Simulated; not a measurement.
# S2CuCr, a composed functional: a self-consistent calculation at fixed positions

Program: an electronic-structure code (development build), plane waves with its own PAW datasets. The cell is strained, with displaced atoms. It was generated, and needn't be a real material.

## Input

Lengths are in Å, energies in eV and positions fractional. Keys for the starting density, mixing and convergence are left out.

```yaml
crystal:
  lattice:
    - [1.78217, 3.086819, 0.083677]
    - [-1.79438, 3.093869, 0.031386]
    - [0.09761, -1.941391, 6.311478]
  atoms:
    - { symbol: S, position: [0.747244, 0.714155, 0.193087] }
    - { symbol: S, position: [0.263386, 0.247096, 0.761309] }
    - { symbol: Cu, position: [0.856286, 0.84129, 0.544393], spin: 1.0 }
    - { symbol: Cr, position: [0.007164, 0.980396, 0.998727], spin: -3.0 }
kpoints:
  mp_grid: { grid: [4, 4, 2], shift: [0, 0, 0] }
magnetization:
  spin_polarized: true
scf:
  occupations: { method: gaussian, width: 0.0413 }
hamiltonian:
  pseudopotentials: { kind: paw }
  xc: { exchange: pbe, correlation: pbe, exx: { coeff: 0.324 } }
basis:
  ecutwfc: 420
```

## Result

The hybrid ran on the mesh above. Its free energy and density were then corrected to a 6×6×3 mesh, by adding the change that a PBE run showed between the two meshes.

- Free energy: -11810.0001 eV per cell, -2952.5000 eV per atom (its zero depends on the PAW datasets)
- Valence electrons: 45
- k-points at the start of the run: 20
- Spin: collinear
- Total spin moment of the cell: about -3.0 μB

Electrons near each atom are the smooth valence density's integral over a sphere (radii in Å: S 1.32, Cu 1.40, Cr 1.40). The spheres may overlap, only waves up to 11 Å⁻¹ are summed, and the values aren't ionic charges. The spin moments are the program's own, from other spheres that don't overlap.

| Atom | Electrons | Spin moment, μB |
|---|---|---|
| S 1 | 5.51 | 0.12 |
| S 2 | 5.45 | 0.08 |
| Cu 3 | 18.55 | 0.01 |
| Cr 4 | 13.16 | -2.87 |

Long-wave Fourier components of the smooth valence density, as the integral over the cell of the density times exp(-iG·r), in electrons:

| h k l | d, Å | Re | Im |
|---|---|---|---|
| 0 0 1 | 6.345 | -2.46 | 5.27 |
| 0 0 2 | 3.172 | 17.3 | -9.26 |
| 1 0 0 | 3.070 | 18.3 | 11.2 |
| 0 1 0 | 3.057 | 16.8 | 13.5 |
| 1 1 -1 | 3.031 | 17.4 | -11.4 |
| 1 1 0 | 2.971 | -0.64 | 14.1 |
| 0 1 -1 | 2.954 | -0.21 | -12.7 |
| 1 0 -1 | 2.900 | -1.21 | -12.9 |
| 1 0 1 | 2.644 | 1.23 | -7.95 |
| 0 1 1 | 2.590 | 1.57 | -6.92 |
| 1 1 -2 | 2.548 | 1.25 | 8.35 |
| 1 1 1 | 2.444 | 7.42 | -12.8 |
| 0 1 -2 | 2.412 | 7.00 | 14.1 |
| 1 0 -2 | 2.348 | 8.01 | 12.7 |

This state isn't known to be the ground state. The atoms' spin moments are those before the correction to the finer mesh. A hybrid can settle in a wrong state on a partly filled d or f shell, so these values are doubtful.
